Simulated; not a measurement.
# BaAlGeH, PBE: a self-consistent calculation at fixed positions

Program: an electronic-structure code (development build), plane waves with its own PAW datasets. The cell is strained, with displaced atoms. It was generated, and needn't be a real material.

## Input

Lengths are in Å, energies in eV and positions fractional. Keys for the starting density, mixing and convergence are left out.

```yaml
crystal:
  lattice:
    - [2.20105, 3.776807, -0.018739]
    - [-2.072152, 3.702388, -0.04012]
    - [0.025668, -0.040796, 5.148815]
  atoms:
    - { symbol: Ba, position: [0.003788, 0.983792, 0.992417] }
    - { symbol: Al, position: [0.681408, 0.672336, 0.556589] }
    - { symbol: Ge, position: [0.313681, 0.346165, 0.459684] }
    - { symbol: H, position: [0.661464, 0.66865, 0.864323] }
kpoints:
  mp_grid: { grid: [5, 5, 4], shift: [0.5, 0.0, 0.0] }
magnetization:
  spin_polarized: false
scf:
  occupations: { method: cold, width: 0.0222 }
  lower_state_search: "off"
hamiltonian:
  pseudopotentials: { kind: paw }
  xc: pbe
basis:
  ecutwfc: 420
```

## Result

- Free energy: -10799.8082 eV per cell, -2699.9520 eV per atom (its zero depends on the PAW datasets)
- Energy extrapolated to zero smearing: -10799.8082 eV per cell
- Valence electrons: 28
- k-points at the start of the run: 51
- Spin: not polarised

Electrons near each atom are the smooth valence density's integral over a sphere (radii in Å: Ba 1.40, Al 1.40, Ge 1.40, H 0.66). The spheres may overlap, only waves up to 11 Å⁻¹ are summed, and the values aren't ionic charges.

| Atom | Electrons |
|---|---|
| Ba 1 | 7.41 |
| Al 2 | 2.36 |
| Ge 3 | 13.09 |
| H 4 | 0.73 |

Long-wave Fourier components of the smooth valence density, as its integral over the cell times exp(-iG·r), in electrons:

| h k l | d, Å | Re | Im |
|---|---|---|---|
| 0 0 1 | 5.148 | -6.21 | -1.45 |
| 1 0 0 | 3.765 | -0.32 | -8.60 |
| 1 1 0 | 3.737 | -2.12 | 8.08 |
| 0 1 0 | 3.654 | -2.37 | -6.88 |
| 1 1 -1 | 3.048 | 5.92 | -8.87 |
| 1 0 1 | 3.041 | 4.19 | 9.37 |
| 1 0 -1 | 3.038 | 10.1 | 7.88 |
| 0 1 -1 | 3.004 | 11.4 | 6.93 |
| 1 1 1 | 3.002 | 11.2 | -6.66 |
| 0 1 1 | 2.957 | 5.89 | 9.21 |
| 0 0 2 | 2.574 | 10.1 | 5.03 |
| 2 1 0 | 2.186 | 9.61 | 1.40 |
| 1 1 -2 | 2.136 | 0.45 | 7.96 |
| 1 -1 0 | 2.136 | 9.21 | 1.41 |

This state isn't known to be the ground state.
